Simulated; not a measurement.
# Bi4Sm2Au2, PBE: a self-consistent calculation at fixed positions

Program: an electronic-structure code (development build), plane waves with its own PAW datasets. The cell matches entry 1561802 of the Crystallography Open Database, at 1.008 times its volume per atom.

## Input

Lengths are in Å, energies in eV and positions fractional. Keys for the starting density, mixing and convergence are left out.

```yaml
crystal:
  lattice:
    - [4.611914, 0.0, 0.0]
    - [0.0, 4.611914, 0.0]
    - [0.0, 0.0, 9.774369]
  atoms:
    - { symbol: Bi, position: [0.25, 0.25, 0.8153] }
    - { symbol: Bi, position: [0.75, 0.75, 0.1847] }
    - { symbol: Sm, position: [0.75, 0.75, 0.7635] }
    - { symbol: Sm, position: [0.25, 0.25, 0.2365] }
    - { symbol: Bi, position: [0.75, 0.25, 0.5] }
    - { symbol: Bi, position: [0.25, 0.75, 0.5] }
    - { symbol: Au, position: [0.75, 0.25, 0.0] }
    - { symbol: Au, position: [0.25, 0.75, 0.0] }
kpoints:
  mp_grid: { grid: [4, 4, 2], shift: [0.0, 0.0, 0.5] }
magnetization:
  spin_polarized: false
scf:
  occupations: { method: fermi_dirac }
  lower_state_search: "off"
hamiltonian:
  pseudopotentials: { kind: paw }
  xc: pbe
basis:
  ecutwfc: 420
```

## Result

- Free energy: -92369.5392 eV per cell, -11546.1924 eV per atom (its zero depends on the PAW datasets)
- Energy extrapolated to zero smearing: -92368.7378 eV per cell
- Valence electrons: 130
- k-points at the start of the run: 6
- Spin: not polarised

Electrons near each atom are the smooth valence density's integral over a sphere (radii in Å: Bi 1.40, Sm 1.40, Au 1.40). The spheres may overlap, only waves up to 11 Å⁻¹ are summed, and the values aren't ionic charges.

| Atom | Electrons |
|---|---|
| Bi 1 | 12.93 |
| Bi 2 | 12.93 |
| Sm 3 | 13.70 |
| Sm 4 | 13.70 |
| Bi 5 | 12.87 |
| Bi 6 | 12.87 |
| Au 7 | 17.88 |
| Au 8 | 17.88 |

Long-wave Fourier components of the smooth valence density, as its integral over the cell times exp(-iG·r), in electrons:

| h k l | d, Å | Re | Im |
|---|---|---|---|
| 0 0 1 | 9.774 | 21.9 | 0.00 |
| 0 0 2 | 4.887 | 14.6 | 0.00 |
| 0 1 1 | 4.171 | -3.11 | 0.00 |
| 0 1 -1 | 4.171 | 3.11 | 0.00 |
| 1 0 1 | 4.171 | -3.11 | 0.00 |
| 1 0 -1 | 4.171 | 3.11 | 0.00 |
| 0 1 2 | 3.354 | 9.66 | 0.00 |
| 0 1 -2 | 3.354 | -9.66 | 0.00 |
| 1 0 2 | 3.354 | 9.66 | 0.00 |
| 1 0 -2 | 3.354 | -9.66 | 0.00 |
| 1 1 0 | 3.261 | 6.57 | 0.00 |
| 1 -1 0 | 3.261 | -6.57 | 0.00 |
| 0 0 3 | 3.258 | -13.0 | 0.00 |
| 1 1 1 | 3.094 | -0.22 | 0.00 |

This state isn't known to be the ground state.
